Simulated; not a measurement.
# Gd2H4Ag, PBE: a self-consistent calculation at fixed positions

Program: an electronic-structure code (development build), plane waves with its own PAW datasets. The cell is a crystal's, with a point defect. It was generated, and needn't be a real material.

## Input

Lengths are in Å, energies in eV and positions fractional. Keys for the starting density, mixing and convergence are left out.

```yaml
crystal:
  lattice:
    - [-2.878996, 5.656669, 2.778871]
    - [2.847858, -0.031441, 2.810615]
    - [2.878291, 2.858919, -0.061873]
  atoms:
    - { symbol: Gd, position: [0.005379, 0.018464, 0.002855] }
    - { symbol: Gd, position: [0.503481, 0.5056, 0.985943] }
    - { symbol: H, position: [0.124732, 0.384809, 0.243373] }
    - { symbol: H, position: [0.619567, 0.877823, 0.236703] }
    - { symbol: H, position: [0.368756, 0.140225, 0.746724] }
    - { symbol: H, position: [0.863078, 0.606882, 0.777589] }
    - { symbol: Ag, position: [0.771087, 0.222646, 0.435066] }
kpoints:
  mp_grid: { grid: [3, 5, 5], shift: [0.0, 0.0, 0.5] }
magnetization:
  spin_polarized: false
scf:
  occupations: { method: fermi_dirac }
  lower_state_search: "off"
hamiltonian:
  pseudopotentials: { kind: paw }
  xc: pbe
basis:
  ecutwfc: 420
```

## Result

- Free energy: -26306.2126 eV per cell, -3758.0304 eV per atom (its zero depends on the PAW datasets)
- Energy extrapolated to zero smearing: -26305.3986 eV per cell
- Valence electrons: 59
- k-points at the start of the run: 38
- Spin: not polarised

Electrons near each atom are the smooth valence density's integral over a sphere (radii in Å: Gd 1.40, H 0.66, Ag 1.40). The spheres may overlap, only waves up to 11 Å⁻¹ are summed, and the values aren't ionic charges.

| Atom | Electrons |
|---|---|
| Gd 1 | 15.95 |
| Gd 2 | 15.86 |
| H 3 | 0.64 |
| H 4 | 0.63 |
| H 5 | 0.64 |
| H 6 | 0.63 |
| Ag 7 | 18.37 |

Long-wave Fourier components of the smooth valence density, as its integral over the cell times exp(-iG·r), in electrons:

| h k l | d, Å | Re | Im |
|---|---|---|---|
| 1 0 0 | 6.549 | 2.22 | 17.0 |
| 1 0 1 | 3.474 | 3.87 | -14.7 |
| 0 1 1 | 3.436 | -7.58 | 9.44 |
| 0 1 0 | 3.431 | 2.18 | -14.7 |
| 0 0 1 | 3.346 | 10.7 | -4.59 |
| 1 -1 0 | 3.300 | 9.84 | 5.15 |
| 2 0 0 | 3.275 | 9.49 | 2.26 |
| 1 1 1 | 3.251 | 10.2 | -7.32 |
| 1 -1 -1 | 2.871 | 26.6 | -7.90 |
| 2 0 1 | 2.851 | 29.3 | 1.10 |
| 1 1 0 | 2.833 | 29.2 | -1.67 |
| 1 0 -1 | 2.650 | -5.74 | -8.73 |
| 2 -1 0 | 2.622 | -4.87 | -9.75 |
| 2 1 1 | 2.571 | 3.41 | -12.4 |

This state isn't known to be the ground state.
